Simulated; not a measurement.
# F6Rb2Ga, a composed functional: a self-consistent calculation at fixed positions

Program: an electronic-structure code (development build), plane waves with its own PAW datasets. The cell is a known structure type with other elements put in, at an estimated volume. It was generated, and needn't be a real material.

## Input

Lengths are in Å, energies in eV and positions fractional. Keys for the starting density, mixing and convergence are left out.

```yaml
crystal:
  lattice:
    - [0.0, 4.305546, 4.305546]
    - [4.305546, 0.0, 4.305546]
    - [4.305546, 4.305546, 0.0]
  atoms:
    - { symbol: F, position: [0.805, 0.195, 0.195] }
    - { symbol: F, position: [0.195, 0.805, 0.195] }
    - { symbol: F, position: [0.195, 0.805, 0.805] }
    - { symbol: F, position: [0.805, 0.195, 0.805] }
    - { symbol: F, position: [0.195, 0.195, 0.805] }
    - { symbol: F, position: [0.805, 0.805, 0.195] }
    - { symbol: Rb, position: [0.25, 0.25, 0.25] }
    - { symbol: Rb, position: [0.75, 0.75, 0.75] }
    - { symbol: Ga, position: [0.0, 0.0, 0.0] }
kpoints:
  mp_grid: { grid: [4, 4, 4], shift: [0.0, 0.0, 0.0] }
magnetization:
  spin_polarized: false
scf:
  occupations: { method: fermi_dirac }
  lower_state_search: "off"
hamiltonian:
  pseudopotentials: { kind: paw }
  xc: { exchange: rpw86, correlation: lyp }
total_charge: -1
basis:
  ecutwfc: 420
```

## Result

- Free energy: -15318.0328 eV per cell, -1702.0036 eV per atom (its zero depends on the PAW datasets)
- Energy extrapolated to zero smearing: -15318.0328 eV per cell
- Valence electrons: 74
- k-points at the start of the run: 8
- Spin: not polarised

Electrons near each atom are the smooth valence density's integral over a sphere (radii in Å: F 0.96, Rb 1.40, Ga 1.40). The spheres may overlap, only waves up to 11 Å⁻¹ are summed, and the values aren't ionic charges.

| Atom | Electrons |
|---|---|
| F 1 | 6.86 |
| F 2 | 6.86 |
| F 3 | 6.86 |
| F 4 | 6.86 |
| F 5 | 6.86 |
| F 6 | 6.86 |
| Rb 7 | 7.48 |
| Rb 8 | 7.48 |
| Ga 9 | 17.38 |

Long-wave Fourier components of the smooth valence density, as its integral over the cell times exp(-iG·r), in electrons:

| h k l | d, Å | Re | Im |
|---|---|---|---|
| 0 0 1 | 4.972 | 24.1 | 0.00 |
| 0 1 0 | 4.972 | 24.1 | 0.00 |
| 1 0 0 | 4.972 | 24.1 | 0.00 |
| 1 1 1 | 4.972 | 24.1 | 0.00 |
| 0 1 1 | 4.306 | 14.3 | 0.00 |
| 1 0 1 | 4.306 | 14.3 | 0.00 |
| 1 1 0 | 4.306 | 14.3 | 0.00 |
| 0 1 -1 | 3.045 | 11.4 | 0.00 |
| 1 0 -1 | 3.045 | 11.4 | 0.00 |
| 1 1 2 | 3.045 | 11.4 | 0.00 |
| 1 2 1 | 3.045 | 11.4 | 0.00 |
| 1 -1 0 | 3.045 | 11.4 | 0.00 |
| 2 1 1 | 3.045 | 11.4 | 0.00 |
| 0 1 2 | 2.596 | 6.45 | 0.00 |

This state isn't known to be the ground state.
